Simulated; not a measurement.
# Re, B3LYP: a self-consistent calculation at fixed positions

Program: an electronic-structure code (development build), plane waves with its own PAW datasets. The system is an isolated atom, molecule or cluster in a periodic box.

## Input

Lengths are in Å, energies in eV and positions fractional. Keys for the starting density, mixing and convergence are left out.

```yaml
crystal:
  lattice:
    - [9.030158, 0.0, 0.0]
    - [0.0, 9.714941, 0.0]
    - [0.0, 0.0, 9.188812]
  atoms:
    - { symbol: Re, position: [0.5, 0.5, 0.5], spin: 5.0 }
kpoints:
  mp_grid: { grid: [1, 1, 1], shift: [0, 0, 0] }
magnetization:
  spin_polarized: true
scf:
  occupations: { method: gaussian, width: 0.0566 }
hamiltonian:
  pseudopotentials: { kind: paw }
  xc: b3lyp
basis:
  ecutwfc: 420
```

## Result

- Free energy: -10874.4520 eV per cell, -10874.4520 eV per atom (its zero depends on the PAW datasets)
- Valence electrons: 15
- k-points at the start of the run: 1
- Spin: collinear
- Total spin moment of the cell: about 5.0 μB

Electrons near each atom are the smooth valence density's integral over a sphere (radii in Å: Re 1.40). The spheres may overlap, only waves up to 11 Å⁻¹ are summed, and the values aren't ionic charges. The spin moments are the program's own, from other spheres that don't overlap.

| Atom | Electrons | Spin moment, μB |
|---|---|---|
| Re 1 | 12.92 | 5.00 |

Long-wave Fourier components of the smooth valence density, as its integral over the cell times exp(-iG·r), in electrons:

| h k l | d, Å | Re | Im |
|---|---|---|---|
| 0 1 0 | 9.715 | -14.0 | 0.00 |
| 0 0 1 | 9.189 | -13.9 | 0.00 |
| 1 0 0 | 9.030 | -13.8 | 0.00 |
| 0 1 1 | 6.676 | 13.0 | 0.00 |
| 0 1 -1 | 6.676 | 13.0 | 0.00 |
| 1 1 0 | 6.614 | 12.9 | 0.00 |
| 1 -1 0 | 6.614 | 12.9 | 0.00 |
| 1 0 1 | 6.441 | 12.8 | 0.00 |
| 1 0 -1 | 6.441 | 12.8 | 0.00 |
| 1 1 1 | 5.368 | -12.1 | 0.00 |
| 1 1 -1 | 5.368 | -12.1 | 0.00 |
| 1 -1 1 | 5.368 | -12.1 | 0.00 |
| 1 -1 -1 | 5.368 | -12.1 | 0.00 |
| 0 2 0 | 4.857 | 11.5 | 0.00 |

This state isn't known to be the ground state.
